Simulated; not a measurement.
# C4B4Dy2, PBE: a self-consistent calculation at fixed positions

Program: an electronic-structure code (development build), plane waves with its own PAW datasets. The cell is strained, with displaced atoms. It was generated, and needn't be a real material.

## Input

Lengths are in Å, energies in eV and positions fractional. Keys for the starting density, mixing and convergence are left out.

```yaml
crystal:
  lattice:
    - [5.566993, -0.083085, -0.121677]
    - [-0.083085, 5.29906, -0.056874]
    - [-0.080678, -0.03771, 3.596643]
  atoms:
    - { symbol: C, position: [0.157555, 0.672844, 0.478248] }
    - { symbol: C, position: [0.327048, 0.153578, 0.484856] }
    - { symbol: C, position: [0.84215, 0.335972, 0.474187] }
    - { symbol: C, position: [0.649695, 0.835668, 0.478147] }
    - { symbol: B, position: [0.377669, 0.879424, 0.487629] }
    - { symbol: B, position: [0.133396, 0.362566, 0.508452] }
    - { symbol: B, position: [0.642213, 0.122442, 0.503273] }
    - { symbol: B, position: [0.860732, 0.627636, 0.50843] }
    - { symbol: Dy, position: [0.993307, 0.999094, 0.998916] }
    - { symbol: Dy, position: [0.50847, 0.498869, 0.996864] }
kpoints:
  mp_grid: { grid: [3, 4, 5], shift: [0.0, 0.0, 0.0] }
magnetization:
  spin_polarized: false
scf:
  occupations: { method: fermi_dirac }
  lower_state_search: "off"
hamiltonian:
  pseudopotentials: { kind: paw }
  xc: pbe
basis:
  ecutwfc: 420
```

## Result

- Free energy: -22834.4229 eV per cell, -2283.4423 eV per atom (its zero depends on the PAW datasets)
- Energy extrapolated to zero smearing: -22833.7029 eV per cell
- Valence electrons: 68
- k-points at the start of the run: 31
- Spin: not polarised

Electrons near each atom are the smooth valence density's integral over a sphere (radii in Å: C 1.06, B 1.15, Dy 1.40). The spheres may overlap, only waves up to 11 Å⁻¹ are summed, and the values aren't ionic charges.

| Atom | Electrons |
|---|---|
| C 1 | 4.10 |
| C 2 | 4.25 |
| C 3 | 4.28 |
| C 4 | 4.34 |
| B 5 | 3.96 |
| B 6 | 3.60 |
| B 7 | 3.68 |
| B 8 | 3.61 |
| Dy 9 | 18.00 |
| Dy 10 | 17.97 |

Long-wave Fourier components of the smooth valence density, as its integral over the cell times exp(-iG·r), in electrons:

| h k l | d, Å | Re | Im |
|---|---|---|---|
| 1 0 0 | 5.561 | 0.09 | 1.60 |
| 0 1 0 | 5.296 | 0.58 | 0.09 |
| 1 -1 0 | 3.897 | 23.0 | -0.23 |
| 1 1 0 | 3.776 | 22.5 | -0.87 |
| 0 0 1 | 3.593 | 10.4 | -1.06 |
| 1 0 -1 | 3.082 | 0.00 | 1.39 |
| 0 1 -1 | 3.005 | -0.57 | 0.16 |
| 1 0 1 | 2.958 | 0.01 | 1.15 |
| 0 1 1 | 2.943 | -0.27 | -0.35 |
| 2 0 0 | 2.780 | 19.3 | -0.54 |
| 1 1 -1 | 2.666 | 27.8 | 0.26 |
| 1 -1 -1 | 2.662 | 27.4 | -1.17 |
| 0 2 0 | 2.648 | 18.9 | 0.31 |
| 1 -1 1 | 2.622 | 27.1 | 0.44 |

This state isn't known to be the ground state.
